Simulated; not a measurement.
# In2Fe2O6, PBE +U: a self-consistent calculation at fixed positions

Program: an electronic-structure code (development build), plane waves with its own PAW datasets. The cell is a slab in vacuum. It was generated, and needn't be a real material.

## Input

Lengths are in Å, energies in eV and positions fractional. Keys for the starting density, mixing and convergence are left out.

```yaml
crystal:
  lattice:
    - [13.009406, 0.0, 0.0]
    - [-0.519686, -3.404492, 0.0]
    - [0.0, 0.0, 19.11286433]
  atoms:
    - { symbol: In, position: [0.995268, 0.083048, 0.44472664] }
    - { symbol: In, position: [0.475913, 0.302617, 0.52143226] }
    - { symbol: Fe, position: [0.227225, 0.638039, 0.5311786], spin: 4.0 }
    - { symbol: Fe, position: [0.730088, 0.886139, 0.50078839], spin: -4.0 }
    - { symbol: O, position: [0.067272, 0.588409, 0.51287472] }
    - { symbol: O, position: [0.571627, 0.883636, 0.47806689] }
    - { symbol: O, position: [0.3762, 0.716121, 0.5538471] }
    - { symbol: O, position: [0.891562, 0.991374, 0.52913435] }
    - { symbol: O, position: [0.231465, 0.185605, 0.47822059] }
    - { symbol: O, position: [0.705243, 0.416208, 0.55527336] }
kpoints:
  mp_grid: { grid: [2, 5, 1], shift: [0.5, 0.0, 0.0] }
magnetization:
  spin_polarized: true
scf:
  occupations: { method: fermi_dirac }
  lower_state_search: "off"
hamiltonian:
  pseudopotentials: { kind: paw }
  xc: pbe
  hubbard:
    projectors: all-electron-ortho-atomic
    sites: [{ species: Fe, l: d, u_eff: 3.36 }]
efield:
  axis: 3
  dipole_correction: true
  amplitude: 0.016
basis:
  ecutwfc: 420
```

## Result

- Free energy: -23547.7541 eV per cell, -2354.7754 eV per atom (its zero depends on the PAW datasets)
- Energy extrapolated to zero smearing: -23547.6826 eV per cell
- Valence electrons: 94
- k-points at the start of the run: 5
- Spin: collinear
- Total spin moment of the cell: about -1.2 μB

Electrons near each atom are the smooth valence density's integral over a sphere (radii in Å: In 1.40, Fe 1.40, O 0.95). The spheres may overlap, only waves up to 11 Å⁻¹ are summed, and the values aren't ionic charges. The spin moments are the program's own, from other spheres that don't overlap.

| Atom | Electrons | Spin moment, μB |
|---|---|---|
| In 1 | 11.33 | -0.01 |
| In 2 | 11.24 | 0.00 |
| Fe 3 | 15.41 | 3.54 |
| Fe 4 | 15.15 | -3.62 |
| O 5 | 5.45 | -0.11 |
| O 6 | 5.52 | -0.10 |
| O 7 | 5.58 | 0.08 |
| O 8 | 5.40 | -0.57 |
| O 9 | 5.54 | 0.31 |
| O 10 | 5.48 | -0.56 |

Long-wave Fourier components of the smooth valence density, as its integral over the cell times exp(-iG·r), in electrons:

| h k l | d, Å | Re | Im |
|---|---|---|---|
| 0 0 1 | 19.113 | -90.8 | 4.53 |
| 1 0 0 | 12.860 | -0.03 | -1.89 |
| 1 0 1 | 10.670 | 1.98 | -3.58 |
| 1 0 -1 | 10.670 | -1.18 | 7.05 |
| 0 0 2 | 9.556 | 81.9 | -8.81 |
| 1 0 2 | 7.670 | -4.44 | 8.20 |
| 1 0 -2 | 7.670 | 1.67 | -10.7 |
| 2 0 0 | 6.430 | -7.77 | -5.45 |
| 0 0 3 | 6.371 | -68.9 | 12.5 |
| 2 0 1 | 6.095 | 6.20 | -0.28 |
| 2 0 -1 | 6.095 | 9.89 | 11.5 |
| 1 0 3 | 5.709 | 6.98 | -11.2 |
| 1 0 -3 | 5.709 | -1.71 | 12.2 |
| 2 0 2 | 5.335 | -5.25 | 4.68 |

This state isn't known to be the ground state.
